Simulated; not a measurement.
# Co4Tb2, a composed functional: a self-consistent calculation at fixed positions

Program: an electronic-structure code (development build), plane waves with its own PAW datasets. The cell matches entry 1525492 of the Crystallography Open Database, at 0.991 times its volume per atom.

## Input

Lengths are in Å, energies in eV and positions fractional. Keys for the starting density, mixing and convergence are left out.

```yaml
crystal:
  lattice:
    - [5.074908, 0.0, 0.0]
    - [-2.537454, 4.395, 0.0]
    - [0.0, -2.929997, 4.160956]
  atoms:
    - { symbol: Co, position: [0.5, 0.0, 0.0] }
    - { symbol: Co, position: [0.0, 0.5, 0.0] }
    - { symbol: Co, position: [0.5, 0.5, 0.0] }
    - { symbol: Co, position: [0.5, 0.0, 0.5] }
    - { symbol: Tb, position: [0.125, 0.25, 0.375] }
    - { symbol: Tb, position: [0.875, 0.75, 0.625] }
kpoints:
  mp_grid: { grid: [3, 3, 3], shift: [0, 0, 0] }
magnetization:
  spin_polarized: false
scf:
  occupations: { method: fermi_dirac }
hamiltonian:
  pseudopotentials: { kind: paw }
  xc:
    exchange: pbe
    correlation: pbe
    exx: [{ coeff: 0.218, omega: 0.547 }, { coeff: 0.096 }]
basis:
  ecutwfc: 420
```

## Result

The hybrid ran on the mesh above. Its free energy and density were then corrected to a 4×5×4 mesh, by adding the change that a PBE run showed between the two meshes.

- Free energy: -40371.0987 eV per cell, -6728.5164 eV per atom (its zero depends on the PAW datasets)
- Valence electrons: 106
- Spin: not polarised

Electrons near each atom are the smooth valence density's integral over a sphere (radii in Å: Co 1.39, Tb 1.40). The spheres may overlap, only waves up to 11 Å⁻¹ are summed, and the values aren't ionic charges.

| Atom | Electrons |
|---|---|
| Co 1 | 16.81 |
| Co 2 | 16.81 |
| Co 3 | 16.81 |
| Co 4 | 16.80 |
| Tb 5 | 16.88 |
| Tb 6 | 16.88 |

Long-wave Fourier components of the smooth valence density, as its integral over the cell times exp(-iG·r), in electrons:

| h k l | d, Å | Re | Im |
|---|---|---|---|
| 0 0 1 | 4.161 | 8.86 | 0.00 |
| 0 1 -1 | 4.146 | -8.87 | 0.00 |
| 1 0 0 | 4.146 | -8.87 | 0.00 |
| 1 -1 0 | 4.146 | -8.87 | 0.00 |
| 0 1 -2 | 2.545 | -19.9 | 0.00 |
| 1 0 1 | 2.545 | -19.9 | 0.00 |
| 1 -1 -1 | 2.545 | -19.9 | 0.00 |
| 1 1 -1 | 2.538 | 19.8 | 0.00 |
| 1 -2 1 | 2.538 | 19.8 | 0.00 |
| 2 -1 0 | 2.538 | 19.8 | 0.00 |
| 0 1 1 | 2.171 | -32.5 | 0.00 |
| 1 0 -2 | 2.171 | -32.5 | 0.00 |
| 1 -1 2 | 2.171 | -32.5 | 0.00 |
| 1 1 0 | 2.166 | -32.4 | 0.00 |

This state isn't known to be the ground state.
